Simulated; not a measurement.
# Y2Rb2S4, PBE: a self-consistent calculation at fixed positions

Program: an electronic-structure code (development build), plane waves with its own PAW datasets. The cell is strained, with displaced atoms. It was generated, and needn't be a real material.

## Input

Lengths are in Å, energies in eV and positions fractional. Keys for the starting density, mixing and convergence are left out.

```yaml
crystal:
  lattice:
    - [6.252162, 3.627366, 0.067113]
    - [-2.114443, 3.68, 0.043673]
    - [2.106104, 1.316726, 7.705458]
  atoms:
    - { symbol: "Y", position: [0.990892, 0.500993, 0.49497] }
    - { symbol: "Y", position: [0.511231, 0.993585, 0.484974] }
    - { symbol: Rb, position: [0.987866, 0.008038, 0.004128] }
    - { symbol: Rb, position: [0.496036, 0.478143, 0.992438] }
    - { symbol: S, position: [0.253357, 0.501845, 0.699439] }
    - { symbol: S, position: [0.767655, 0.990947, 0.703968] }
    - { symbol: S, position: [0.230718, 0.989313, 0.309002] }
    - { symbol: S, position: [0.721442, 0.485651, 0.312832] }
kpoints:
  mp_grid: { grid: [3, 4, 3], shift: [0.5, 0.5, 0.5] }
magnetization:
  spin_polarized: false
scf:
  occupations: { method: fermi_dirac }
  lower_state_search: "off"
hamiltonian:
  pseudopotentials: { kind: paw }
  xc: pbe
basis:
  ecutwfc: 420
```

## Result

- Free energy: -17854.9241 eV per cell, -2231.8655 eV per atom (its zero depends on the PAW datasets)
- Energy extrapolated to zero smearing: -17854.9241 eV per cell
- Valence electrons: 64
- k-points at the start of the run: 18
- Spin: not polarised

Electrons near each atom are the smooth valence density's integral over a sphere (radii in Å: Y 1.40, Rb 1.40, S 1.32). The spheres may overlap, only waves up to 11 Å⁻¹ are summed, and the values aren't ionic charges.

| Atom | Electrons |
|---|---|
| Y 1 | 8.70 |
| Y 2 | 8.71 |
| Rb 3 | 7.47 |
| Rb 4 | 7.47 |
| S 5 | 5.28 |
| S 6 | 5.32 |
| S 7 | 5.33 |
| S 8 | 5.39 |

Long-wave Fourier components of the smooth valence density, as the integral over the cell of the density times exp(-iG·r), in electrons:

| h k l | d, Å | Re | Im |
|---|---|---|---|
| 0 0 1 | 7.681 | -10.7 | -0.63 |
| 1 0 0 | 6.859 | 0.16 | 1.39 |
| 1 0 1 | 6.175 | -0.07 | 0.05 |
| 1 0 -1 | 4.464 | -0.04 | -1.20 |
| 0 1 0 | 4.244 | 0.04 | -0.57 |
| 1 0 2 | 3.919 | -0.42 | -0.81 |
| 0 0 2 | 3.840 | 12.1 | 2.80 |
| 0 1 1 | 3.748 | -0.01 | -2.13 |
| 0 1 -1 | 3.682 | 0.53 | -0.52 |
| 1 -1 0 | 3.613 | -1.04 | 0.32 |
| 1 1 0 | 3.605 | -0.27 | 1.01 |
| 2 0 1 | 3.580 | -0.34 | 0.66 |
| 1 1 1 | 3.521 | 8.63 | 1.20 |
| 1 -1 1 | 3.474 | 8.90 | 1.28 |

This state isn't known to be the ground state.
